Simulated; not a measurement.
# Cs2Gd2Cd8, PBE: a self-consistent calculation at fixed positions

Program: an electronic-structure code (development build), plane waves with its own PAW datasets. The cell is a known structure type with other elements put in, then strained and with its atoms displaced. It was generated, and needn't be a real material.

## Input

Lengths are in Å, energies in eV and positions fractional. Keys for the starting density, mixing and convergence are left out.

```yaml
crystal:
  lattice:
    - [4.306968, 0.012802, -0.087993]
    - [2.129676, -7.954399, 0.004149]
    - [0.230464, 0.067805, -11.49961]
  atoms:
    - { symbol: Cs, position: [0.687719, 0.48298, 0.752536] }
    - { symbol: Cs, position: [0.247855, 0.492703, 0.2475] }
    - { symbol: Gd, position: [0.067871, 0.004076, 0.486964] }
    - { symbol: Gd, position: [0.009625, 0.999688, 0.991184] }
    - { symbol: Cd, position: [0.480251, 0.09159, 0.736175] }
    - { symbol: Cd, position: [0.566491, 0.931887, 0.241024] }
    - { symbol: Cd, position: [0.400511, 0.266734, 0.55135] }
    - { symbol: Cd, position: [0.684305, 0.722797, 0.049407] }
    - { symbol: Cd, position: [0.620712, 0.745664, 0.468354] }
    - { symbol: Cd, position: [0.361843, 0.240749, 0.951812] }
    - { symbol: Cd, position: [0.073208, 0.858535, 0.742046] }
    - { symbol: Cd, position: [0.944973, 0.149243, 0.237485] }
kpoints:
  mp_grid: { grid: [4, 3, 2], shift: [0.0, 0.5, 0.5] }
magnetization:
  spin_polarized: false
scf:
  occupations: { method: fermi_dirac }
  lower_state_search: "off"
hamiltonian:
  pseudopotentials: { kind: paw }
  xc: pbe
basis:
  ecutwfc: 420
```

## Result

- Free energy: -96025.5668 eV per cell, -8002.1306 eV per atom (its zero depends on the PAW datasets)
- Energy extrapolated to zero smearing: -96024.5754 eV per cell
- Valence electrons: 214
- k-points at the start of the run: 12
- Spin: not polarised

Electrons near each atom are the smooth valence density's integral over a sphere (radii in Å: Cs 1.40, Gd 1.40, Cd 1.40). The spheres may overlap, only waves up to 11 Å⁻¹ are summed, and the values aren't ionic charges.

| Atom | Electrons |
|---|---|
| Cs 1 | 6.71 |
| Cs 2 | 6.70 |
| Gd 3 | 15.88 |
| Gd 4 | 15.88 |
| Cd 5 | 18.86 |
| Cd 6 | 18.80 |
| Cd 7 | 18.80 |
| Cd 8 | 18.73 |
| Cd 9 | 18.74 |
| Cd 10 | 18.80 |
| Cd 11 | 18.76 |
| Cd 12 | 18.81 |

Long-wave Fourier components of the smooth valence density, as its integral over the cell times exp(-iG·r), in electrons:

| h k l | d, Å | Re | Im |
|---|---|---|---|
| 0 0 1 | 11.492 | -0.17 | 1.71 |
| 0 1 0 | 7.960 | 69.0 | -4.66 |
| 0 1 -1 | 6.580 | -9.17 | -0.89 |
| 0 1 1 | 6.508 | 9.26 | -1.35 |
| 0 0 2 | 5.746 | 6.41 | -9.50 |
| 0 1 -2 | 4.685 | -15.3 | 4.61 |
| 0 1 2 | 4.633 | -13.2 | 4.88 |
| 1 0 0 | 4.161 | -19.2 | 0.31 |
| 1 1 0 | 4.149 | -20.4 | 1.39 |
| 0 2 0 | 3.980 | -18.1 | -5.98 |
| 1 0 1 | 3.966 | 33.9 | -0.57 |
| 1 1 1 | 3.948 | -30.7 | 7.47 |
| 1 0 -1 | 3.861 | -14.5 | 12.8 |
| 1 1 -1 | 3.859 | 21.0 | -2.37 |

This state isn't known to be the ground state.
